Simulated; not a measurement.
# Rh3Ho3In3, PBE: a self-consistent calculation at fixed positions

Program: an electronic-structure code (development build), plane waves with its own PAW datasets. The cell matches entry 1534762 of the Crystallography Open Database, at 0.986 times its volume per atom.

## Input

Lengths are in Å, energies in eV and positions fractional. Keys for the starting density, mixing and convergence are left out.

```yaml
crystal:
  lattice:
    - [7.436988, 0.0, 0.0]
    - [-3.718494, 6.440622, 0.0]
    - [0.0, 0.0, 3.839074]
  atoms:
    - { symbol: Rh, position: [0.3333, 0.6667, 0.0] }
    - { symbol: Rh, position: [0.6667, 0.3333, 0.0] }
    - { symbol: Ho, position: [0.40603, 0.0, 0.5] }
    - { symbol: Ho, position: [0.59397, 0.59397, 0.5] }
    - { symbol: Ho, position: [0.0, 0.40603, 0.5] }
    - { symbol: In, position: [0.7427, 0.0, 0.0] }
    - { symbol: In, position: [0.2573, 0.2573, 0.0] }
    - { symbol: In, position: [1.0, 0.7427, 0.0] }
    - { symbol: Rh, position: [0.0, 0.0, 0.5] }
kpoints:
  mp_grid: { grid: [3, 3, 5], shift: [0.0, 0.0, 0.0] }
magnetization:
  spin_polarized: false
scf:
  occupations: { method: fermi_dirac }
  lower_state_search: "off"
hamiltonian:
  pseudopotentials: { kind: paw }
  xc: pbe
basis:
  ecutwfc: 420
```

## Result

- Free energy: -69959.0581 eV per cell, -7773.2287 eV per atom (its zero depends on the PAW datasets)
- Energy extrapolated to zero smearing: -69958.0331 eV per cell
- Valence electrons: 153
- k-points at the start of the run: 12
- Spin: not polarised

Electrons near each atom are the smooth valence density's integral over a sphere (radii in Å: Rh 1.40, Ho 1.40, In 1.40). The spheres may overlap, only waves up to 11 Å⁻¹ are summed, and the values aren't ionic charges.

| Atom | Electrons |
|---|---|
| Rh 1 | 16.30 |
| Rh 2 | 16.30 |
| Ho 3 | 19.02 |
| Ho 4 | 19.02 |
| Ho 5 | 19.02 |
| In 6 | 11.67 |
| In 7 | 11.67 |
| In 8 | 11.67 |
| Rh 9 | 16.43 |

Long-wave Fourier components of the smooth valence density, as its integral over the cell times exp(-iG·r), in electrons:

| h k l | d, Å | Re | Im |
|---|---|---|---|
| 0 1 0 | 6.441 | -2.10 | 0.00 |
| 1 0 0 | 6.441 | -2.10 | 0.00 |
| 1 -1 0 | 6.441 | -2.11 | 0.00 |
| 0 0 1 | 3.839 | -6.98 | 0.00 |
| 1 1 0 | 3.719 | 8.13 | -12.8 |
| 1 -2 0 | 3.719 | 8.13 | -12.8 |
| 2 -1 0 | 3.719 | 8.13 | 12.8 |
| 0 1 1 | 3.298 | -6.25 | 0.00 |
| 0 1 -1 | 3.298 | -6.25 | 0.00 |
| 1 0 1 | 3.298 | -6.25 | 0.00 |
| 1 0 -1 | 3.298 | -6.25 | 0.00 |
| 1 -1 1 | 3.298 | -6.26 | 0.00 |
| 1 -1 -1 | 3.298 | -6.26 | 0.00 |
| 0 2 0 | 3.220 | 17.1 | 0.00 |

This state isn't known to be the ground state.
